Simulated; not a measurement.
# K2Li2Pt2, PBEsol: a self-consistent calculation at fixed positions

Program: an electronic-structure code (development build), plane waves with its own PAW datasets. The cell is a known structure type with other elements put in, then strained and with its atoms displaced. It was generated, and needn't be a real material.

## Input

Lengths are in Å, energies in eV and positions fractional. Keys for the starting density, mixing and convergence are left out.

```yaml
crystal:
  lattice:
    - [2.413477, 4.498811, 0.035241]
    - [-2.581628, 4.595893, 0.026461]
    - [0.014419, 0.058506, 8.532278]
  atoms:
    - { symbol: K, position: [0.978287, 0.025773, 0.001685] }
    - { symbol: K, position: [0.01205, 0.026392, 0.473973] }
    - { symbol: Li, position: [0.693419, 0.634776, 0.250177] }
    - { symbol: Li, position: [0.343076, 0.354646, 0.763966] }
    - { symbol: Pt, position: [0.337803, 0.337517, 0.238626] }
    - { symbol: Pt, position: [0.721981, 0.670048, 0.770592] }
kpoints:
  mp_grid: { grid: [4, 4, 2], shift: [0.5, 0.0, 0.5] }
magnetization:
  spin_polarized: false
scf:
  occupations: { method: cold, width: 0.0954 }
  lower_state_search: "off"
hamiltonian:
  pseudopotentials: { kind: paw }
  xc: pbesol
basis:
  ecutwfc: 420
```

## Result

- Free energy: -28204.0021 eV per cell, -4700.6670 eV per atom (its zero depends on the PAW datasets)
- Energy extrapolated to zero smearing: -28204.0021 eV per cell
- Valence electrons: 60
- k-points at the start of the run: 16
- Spin: not polarised

Electrons near each atom are the smooth valence density's integral over a sphere (radii in Å: K 1.40, Li 1.40, Pt 1.40). The spheres may overlap, only waves up to 11 Å⁻¹ are summed, and the values aren't ionic charges.

| Atom | Electrons |
|---|---|
| K 1 | 7.83 |
| K 2 | 7.81 |
| Li 3 | 2.38 |
| Li 4 | 2.39 |
| Pt 5 | 16.79 |
| Pt 6 | 16.78 |

Long-wave Fourier components of the smooth valence density, as its integral over the cell times exp(-iG·r), in electrons:

| h k l | d, Å | Re | Im |
|---|---|---|---|
| 0 0 1 | 8.532 | 3.77 | -1.50 |
| 1 1 0 | 4.545 | -6.58 | 2.26 |
| 0 1 0 | 4.448 | -4.25 | -1.89 |
| 1 0 0 | 4.307 | 1.13 | 2.48 |
| 0 0 2 | 4.266 | -19.1 | 3.92 |
| 1 1 1 | 4.034 | 15.1 | -3.91 |
| 1 1 -1 | 3.988 | -18.1 | 6.34 |
| 0 1 1 | 3.949 | -21.6 | 0.22 |
| 0 1 -1 | 3.938 | 18.8 | 0.94 |
| 1 0 1 | 3.860 | -21.6 | 5.24 |
| 1 0 -1 | 3.830 | 19.8 | -1.19 |
| 1 1 2 | 3.132 | 28.5 | -4.69 |
| 1 1 -2 | 3.089 | 21.6 | -4.39 |
| 0 1 2 | 3.084 | 19.9 | -0.84 |

This state isn't known to be the ground state.
